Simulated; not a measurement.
# N4Tl3Ta, a composed functional: a self-consistent calculation at fixed positions

Program: an electronic-structure code (development build), plane waves with its own PAW datasets. The cell is a known structure type with other elements put in, then strained and with its atoms displaced. It was generated, and needn't be a real material.

## Input

Lengths are in Å, energies in eV and positions fractional. Keys for the starting density, mixing and convergence are left out.

```yaml
crystal:
  lattice:
    - [-3.531469, 3.557813, 3.631273]
    - [3.463757, -3.453383, 3.459132]
    - [3.605867, 3.527781, -3.526843]
  atoms:
    - { symbol: "N", position: [0.367517, 0.353311, 0.34689] }
    - { symbol: "N", position: [0.661062, 0.01009, 0.985119] }
    - { symbol: "N", position: [0.945014, 0.992328, 0.607277] }
    - { symbol: "N", position: [0.039815, 0.683596, 0.003389] }
    - { symbol: Tl, position: [0.050726, 0.485051, 0.506882] }
    - { symbol: Tl, position: [0.461427, 0.013826, 0.46621] }
    - { symbol: Tl, position: [0.512922, 0.497376, 0.919963] }
    - { symbol: Ta, position: [0.971321, 0.997479, 0.972515] }
kpoints:
  mp_grid: { grid: [2, 2, 2], shift: [0, 0, 0] }
magnetization:
  spin_polarized: false
scf:
  occupations: { method: fermi_dirac }
hamiltonian:
  pseudopotentials: { kind: paw }
  xc:
    exchange: pbe
    correlation: pbe
    exx: { coeff: 0.329, omega: 0.206 }
basis:
  ecutwfc: 420
```

## Result

The hybrid ran on the mesh above. Its free energy and density were then corrected to a 4×4×4 mesh, by adding the change that a PBE run showed between the two meshes.

- Free energy: -45802.5826 eV per cell, -5725.3228 eV per atom (its zero depends on the PAW datasets)
- Valence electrons: 72
- k-points at the start of the run: 8
- Spin: not polarised

Electrons near each atom are the smooth valence density's integral over a sphere (radii in Å: N 1.02, Tl 1.40, Ta 1.40). The spheres may overlap, only waves up to 11 Å⁻¹ are summed, and the values aren't ionic charges.

| Atom | Electrons |
|---|---|
| N 1 | 4.41 |
| N 2 | 4.63 |
| N 3 | 4.42 |
| N 4 | 4.53 |
| Tl 5 | 11.06 |
| Tl 6 | 11.05 |
| Tl 7 | 11.11 |
| Ta 8 | 11.16 |

Long-wave Fourier components of the smooth valence density, as its integral over the cell times exp(-iG·r), in electrons:

| h k l | d, Å | Re | Im |
|---|---|---|---|
| 1 0 0 | 5.086 | 2.45 | -2.05 |
| 0 0 1 | 5.057 | 1.48 | 4.31 |
| 1 0 -1 | 5.054 | 6.08 | 7.24 |
| 0 1 0 | 4.956 | 4.00 | -1.32 |
| 1 -1 0 | 4.950 | 4.14 | 2.44 |
| 0 1 -1 | 4.937 | 4.64 | 7.66 |
| 1 1 -1 | 3.543 | 23.5 | -4.71 |
| 1 -1 1 | 3.541 | 17.4 | 4.63 |
| 1 -1 -1 | 3.534 | 21.2 | -6.13 |
| 1 0 1 | 2.931 | -3.17 | 10.7 |
| 2 0 -1 | 2.930 | -2.64 | -10.8 |
| 1 0 -2 | 2.913 | 3.05 | 13.1 |
| 1 1 0 | 2.912 | -0.12 | 12.0 |
| 2 -1 0 | 2.908 | -3.82 | 6.06 |

This state isn't known to be the ground state.
